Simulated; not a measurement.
# Fe2Rb2S4, r2SCAN: a self-consistent calculation at fixed positions

Program: an electronic-structure code (development build), plane waves with its own PAW datasets. The cell matches entry 1008341 of the Crystallography Open Database, at 1.017 times its volume per atom.

## Input

Lengths are in Å, energies in eV and positions fractional. Keys for the starting density, mixing and convergence are left out.

```yaml
crystal:
  lattice:
    - [3.64344877, 5.91500959, 0.0]
    - [3.64344877, -5.91500959, 0.0]
    - [2.05529736, 0.0, -5.087039]
  atoms:
    - { symbol: Fe, position: [0.0, 0.0, 0.75] }
    - { symbol: Fe, position: [0.0, 0.0, 0.25] }
    - { symbol: Rb, position: [0.355, 0.645, 0.75] }
    - { symbol: Rb, position: [0.645, 0.355, 0.25] }
    - { symbol: S, position: [0.312, 0.106, 0.9] }
    - { symbol: S, position: [0.894, 0.688, 0.6] }
    - { symbol: S, position: [0.688, 0.894, 0.1] }
    - { symbol: S, position: [0.106, 0.312, 0.4] }
kpoints:
  mp_grid: { grid: [3, 3, 4], shift: [0.5, 0.5, 0.0] }
magnetization:
  spin_polarized: true
scf:
  occupations: { method: fermi_dirac }
hamiltonian:
  pseudopotentials: { kind: paw }
  xc: r2scan
basis:
  ecutwfc: 500
```

## Result

- Free energy: -19159.1680 eV per cell, -2394.8960 eV per atom (its zero depends on the PAW datasets)
- Energy extrapolated to zero smearing: -19159.1673 eV per cell
- Valence electrons: 74
- k-points at the start of the run: 19 (the crystal's symmetry wasn't imposed)
- Spin: collinear
- Total spin moment of the cell: about 0.0 μB

Electrons near each atom are the smooth valence density's integral over a sphere (radii in Å: Fe 1.40, Rb 1.40, S 1.32). The spheres may overlap, only waves up to 11 Å⁻¹ are summed, and the values aren't ionic charges. The spin moments are the program's own, from other spheres that don't overlap.

| Atom | Electrons | Spin moment, μB |
|---|---|---|
| Fe 1 | 15.52 | -3.43 |
| Fe 2 | 15.52 | 3.43 |
| Rb 3 | 7.45 | 0.00 |
| Rb 4 | 7.45 | 0.00 |
| S 5 | 5.34 | 0.01 |
| S 6 | 5.34 | 0.01 |
| S 7 | 5.34 | -0.01 |
| S 8 | 5.34 | -0.01 |

Long-wave Fourier components of the smooth valence density, as its integral over the cell times exp(-iG·r), in electrons:

| h k l | d, Å | Re | Im |
|---|---|---|---|
| 1 -1 0 | 5.915 | 30.6 | 0.00 |
| 0 1 0 | 5.867 | 24.0 | 0.00 |
| 1 0 0 | 5.867 | 24.0 | 0.00 |
| 0 1 1 | 4.668 | -3.09 | 0.00 |
| 1 0 1 | 4.668 | 3.09 | 0.00 |
| 1 -1 1 | 3.857 | -2.07 | 0.00 |
| 1 -1 -1 | 3.857 | 2.07 | 0.00 |
| 1 -2 0 | 3.406 | 31.6 | 0.00 |
| 2 -1 0 | 3.406 | 31.6 | 0.00 |
| 1 1 0 | 3.378 | 22.6 | 0.00 |
| 0 1 -1 | 3.343 | 14.6 | 0.00 |
| 1 0 -1 | 3.343 | -14.6 | 0.00 |
| 1 -2 -1 | 3.115 | 3.12 | 0.00 |
| 2 -1 1 | 3.115 | -3.12 | 0.00 |

This state isn't known to be the ground state.
